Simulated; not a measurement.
# Ta2O7K2Sr, r2SCAN: a self-consistent calculation at fixed positions

Program: an electronic-structure code (development build), plane waves with its own PAW datasets. The cell is strained, with displaced atoms. It was generated, and needn't be a real material.

## Input

Lengths are in Å, energies in eV and positions fractional. Keys for the starting density, mixing and convergence are left out.

```yaml
crystal:
  lattice:
    - [-0.008089, 4.092323, -0.02361]
    - [4.055215, -0.008089, 0.031259]
    - [1.938138, 2.10664, -11.042089]
  atoms:
    - { symbol: Ta, position: [0.400937, 0.425794, 0.186967] }
    - { symbol: Ta, position: [0.612116, 0.596249, 0.810583] }
    - { symbol: O, position: [0.629087, 0.660782, 0.644869] }
    - { symbol: O, position: [0.312885, 0.310847, 0.360928] }
    - { symbol: O, position: [0.466214, 0.490202, 0.998726] }
    - { symbol: O, position: [0.11289, 0.627257, 0.830134] }
    - { symbol: O, position: [0.5707, 0.115574, 0.820992] }
    - { symbol: O, position: [0.886632, 0.402592, 0.183051] }
    - { symbol: O, position: [0.427245, 0.930833, 0.167105] }
    - { symbol: K, position: [0.198363, 0.197473, 0.613236] }
    - { symbol: K, position: [0.822211, 0.779932, 0.398216] }
    - { symbol: Sr, position: [0.979493, 0.005376, 0.994634] }
kpoints:
  mp_grid: { grid: [5, 5, 2], shift: [0.5, 0.5, 0.5] }
magnetization:
  spin_polarized: false
scf:
  occupations: { method: fermi_dirac }
  lower_state_search: "off"
hamiltonian:
  pseudopotentials: { kind: paw }
  xc: r2scan
basis:
  ecutwfc: 500
```

## Result

- Free energy: -30525.6403 eV per cell, -2543.8034 eV per atom (its zero depends on the PAW datasets)
- Energy extrapolated to zero smearing: -30525.6403 eV per cell
- Valence electrons: 96
- k-points at the start of the run: 25
- Spin: not polarised

Electrons near each atom are the smooth valence density's integral over a sphere (radii in Å: Ta 1.40, O 0.95, K 1.40, Sr 1.40). The spheres may overlap, only waves up to 11 Å⁻¹ are summed, and the values aren't ionic charges.

| Atom | Electrons |
|---|---|
| Ta 1 | 11.59 |
| Ta 2 | 11.78 |
| O 3 | 5.74 |
| O 4 | 5.69 |
| O 5 | 5.78 |
| O 6 | 5.77 |
| O 7 | 5.79 |
| O 8 | 5.76 |
| O 9 | 5.78 |
| K 10 | 7.85 |
| K 11 | 7.84 |
| Sr 12 | 8.00 |

Long-wave Fourier components of the smooth valence density, as the integral over the cell of the density times exp(-iG·r), in electrons:

| h k l | d, Å | Re | Im |
|---|---|---|---|
| 0 0 1 | 11.044 | 14.5 | 0.99 |
| 0 0 2 | 5.522 | -13.6 | 0.36 |
| 1 0 1 | 4.032 | -12.0 | -1.31 |
| 1 0 0 | 4.015 | -14.6 | -1.18 |
| 0 1 0 | 3.999 | -14.2 | -0.29 |
| 0 1 1 | 3.977 | -12.0 | 0.62 |
| 0 0 3 | 3.682 | -8.88 | -0.62 |
| 1 0 2 | 3.595 | 4.66 | 2.65 |
| 0 1 -1 | 3.575 | 4.75 | -0.67 |
| 1 0 -1 | 3.559 | 1.60 | 1.52 |
| 0 1 2 | 3.529 | 3.03 | 0.21 |
| 1 0 3 | 3.019 | 15.3 | -1.00 |
| 0 1 -2 | 3.010 | 16.0 | 0.60 |
| 1 0 -2 | 2.985 | 15.4 | -3.96 |

This state isn't known to be the ground state.
